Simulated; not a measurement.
# Sr2InTaO6, PBE with spin-orbit coupling: a self-consistent calculation at fixed positions

Program: an electronic-structure code (development build), plane waves with its own PAW datasets. The cell is strained, with displaced atoms. It was generated, and needn't be a real material.

## Input

Lengths are in Å, energies in eV and positions fractional. Keys for the starting density, mixing and convergence are left out.

```yaml
crystal:
  lattice:
    - [0.025107, 4.050439, 4.11929]
    - [4.196963, 0.026456, 4.117942]
    - [4.204349, 4.056476, 0.01907]
  atoms:
    - { symbol: Sr, position: [0.247988, 0.244879, 0.251298] }
    - { symbol: Sr, position: [0.752047, 0.750889, 0.752738] }
    - { symbol: In, position: [0.996412, 0.996889, 0.996561] }
    - { symbol: Ta, position: [0.491604, 0.503155, 0.507057] }
    - { symbol: O, position: [0.74784, 0.249996, 0.258673] }
    - { symbol: O, position: [0.251541, 0.74828, 0.260558] }
    - { symbol: O, position: [0.25477, 0.742697, 0.74877] }
    - { symbol: O, position: [0.740326, 0.253815, 0.745946] }
    - { symbol: O, position: [0.244256, 0.25064, 0.758932] }
    - { symbol: O, position: [0.748142, 0.7497, 0.243396] }
kpoints:
  mp_grid: { grid: [4, 4, 4], shift: [0.5, 0.5, 0.0] }
magnetization:
  noncollinear: true
  spin_orbit: true
scf:
  occupations: { method: fermi_dirac }
hamiltonian:
  pseudopotentials: { kind: paw_fr }
  xc: pbe
basis:
  ecutwfc: 420
```

## Result

- Free energy: -26059.9020 eV per cell, -2605.9902 eV per atom (its zero depends on the PAW datasets)
- Energy extrapolated to zero smearing: -26059.9020 eV per cell
- Valence electrons: 82
- k-points at the start of the run: 32
- Spin: spinor wavefunctions, with every site's spin moment under 0.01 μB

Electrons near each atom are the smooth valence density's integral over a sphere (radii in Å: Sr 1.40, In 1.40, Ta 1.40, O 0.95). The spheres may overlap, only waves up to 11 Å⁻¹ are summed, and the values aren't ionic charges.

| Atom | Electrons |
|---|---|
| Sr 1 | 7.97 |
| Sr 2 | 7.97 |
| In 3 | 12.02 |
| Ta 4 | 11.68 |
| O 5 | 5.68 |
| O 6 | 5.74 |
| O 7 | 5.73 |
| O 8 | 5.76 |
| O 9 | 5.72 |
| O 10 | 5.72 |

Long-wave Fourier components of the smooth valence density, as the integral over the cell of the density times exp(-iG·r), in electrons:

| h k l | d, Å | Re | Im |
|---|---|---|---|
| 1 1 1 | 4.774 | -1.36 | 0.70 |
| 0 0 1 | 4.745 | 0.43 | 0.60 |
| 1 0 0 | 4.736 | 0.37 | -0.24 |
| 0 1 0 | 4.733 | 0.46 | 0.35 |
| 0 1 1 | 4.188 | 15.9 | -0.55 |
| 1 1 0 | 4.109 | 15.9 | 0.62 |
| 1 0 1 | 4.040 | 15.8 | 0.43 |
| 1 2 1 | 2.939 | 13.6 | 0.21 |
| 1 0 -1 | 2.927 | 13.6 | 0.73 |
| 1 1 2 | 2.919 | 13.5 | 0.73 |
| 1 -1 0 | 2.896 | 13.4 | 0.57 |
| 2 1 1 | 2.888 | 13.4 | 0.17 |
| 0 1 -1 | 2.874 | 13.3 | 0.60 |
| 1 2 2 | 2.522 | 0.93 | 1.09 |

This state isn't known to be the ground state.
